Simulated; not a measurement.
# Cu4S8Ti4, r2SCAN: a self-consistent calculation at fixed positions

Program: an electronic-structure code (development build), plane waves with its own PAW datasets. The cell is a known structure type with other elements put in, then strained and with its atoms displaced. It was generated, and needn't be a real material.

## Input

Lengths are in Å, energies in eV and positions fractional. Keys for the starting density, mixing and convergence are left out.

```yaml
crystal:
  lattice:
    - [12.370408, 0.065017, 0.101098]
    - [0.019312, 3.723946, -0.011446]
    - [0.047686, -0.018176, 5.88867]
  atoms:
    - { symbol: Cu, position: [0.446215, 0.241738, 0.393973] }
    - { symbol: Cu, position: [0.054101, 0.737338, 0.89438] }
    - { symbol: Cu, position: [0.936705, 0.245978, 0.124106] }
    - { symbol: Cu, position: [0.549334, 0.745746, 0.600655] }
    - { symbol: S, position: [0.466248, 0.254932, 0.759306] }
    - { symbol: S, position: [0.033159, 0.740403, 0.273089] }
    - { symbol: S, position: [0.964382, 0.281045, 0.7576] }
    - { symbol: S, position: [0.544036, 0.768456, 0.248191] }
    - { symbol: S, position: [0.292545, 0.266899, 0.229716] }
    - { symbol: S, position: [0.2067, 0.761918, 0.731805] }
    - { symbol: S, position: [0.796745, 0.272099, 0.265517] }
    - { symbol: S, position: [0.706627, 0.787317, 0.778657] }
    - { symbol: Ti, position: [0.135711, 0.25126, 0.500964] }
    - { symbol: Ti, position: [0.365401, 0.757191, 0.986341] }
    - { symbol: Ti, position: [0.64127, 0.244362, 0.992948] }
    - { symbol: Ti, position: [0.858809, 0.757975, 0.493685] }
kpoints:
  mp_grid: { grid: [2, 5, 3], shift: [0.0, 0.0, 0.0] }
magnetization:
  spin_polarized: false
scf:
  occupations: { method: fermi_dirac, width: 0.0953 }
  lower_state_search: "off"
hamiltonian:
  pseudopotentials: { kind: paw }
  xc: r2scan
basis:
  ecutwfc: 500
```

## Result

- Free energy: -43803.4687 eV per cell, -2737.7168 eV per atom (its zero depends on the PAW datasets)
- Energy extrapolated to zero smearing: -43803.2245 eV per cell
- Valence electrons: 172
- k-points at the start of the run: 16
- Spin: not polarised

Electrons near each atom are the smooth valence density's integral over a sphere (radii in Å: Cu 1.40, S 1.32, Ti 1.40). The spheres may overlap, only waves up to 11 Å⁻¹ are summed, and the values aren't ionic charges.

| Atom | Electrons |
|---|---|
| Cu 1 | 19.09 |
| Cu 2 | 19.12 |
| Cu 3 | 19.38 |
| Cu 4 | 19.18 |
| S 5 | 5.66 |
| S 6 | 5.60 |
| S 7 | 5.62 |
| S 8 | 5.67 |
| S 9 | 5.54 |
| S 10 | 5.60 |
| S 11 | 5.90 |
| S 12 | 5.59 |
| Ti 13 | 10.78 |
| Ti 14 | 10.73 |
| Ti 15 | 10.88 |
| Ti 16 | 10.82 |

Long-wave Fourier components of the smooth valence density, as its integral over the cell times exp(-iG·r), in electrons:

| h k l | d, Å | Re | Im |
|---|---|---|---|
| 1 0 0 | 12.369 | -0.41 | 1.47 |
| 2 0 0 | 6.184 | 48.1 | 2.03 |
| 0 0 1 | 5.888 | -1.37 | -1.05 |
| 1 0 1 | 5.350 | 25.9 | -0.97 |
| 1 0 -1 | 5.283 | 20.8 | 2.97 |
| 2 0 1 | 4.300 | 25.1 | 0.16 |
| 2 0 -1 | 4.230 | -30.9 | 0.44 |
| 3 0 0 | 4.123 | -3.68 | -0.26 |
| 0 1 0 | 3.724 | 0.20 | -0.06 |
| 1 1 0 | 3.576 | -1.61 | 0.69 |
| 1 -1 0 | 3.555 | -3.84 | 1.19 |
| 3 0 1 | 3.404 | 55.6 | 1.55 |
| 3 0 -1 | 3.352 | 47.7 | -1.22 |
| 2 1 0 | 3.205 | 18.3 | 2.61 |

This state isn't known to be the ground state.
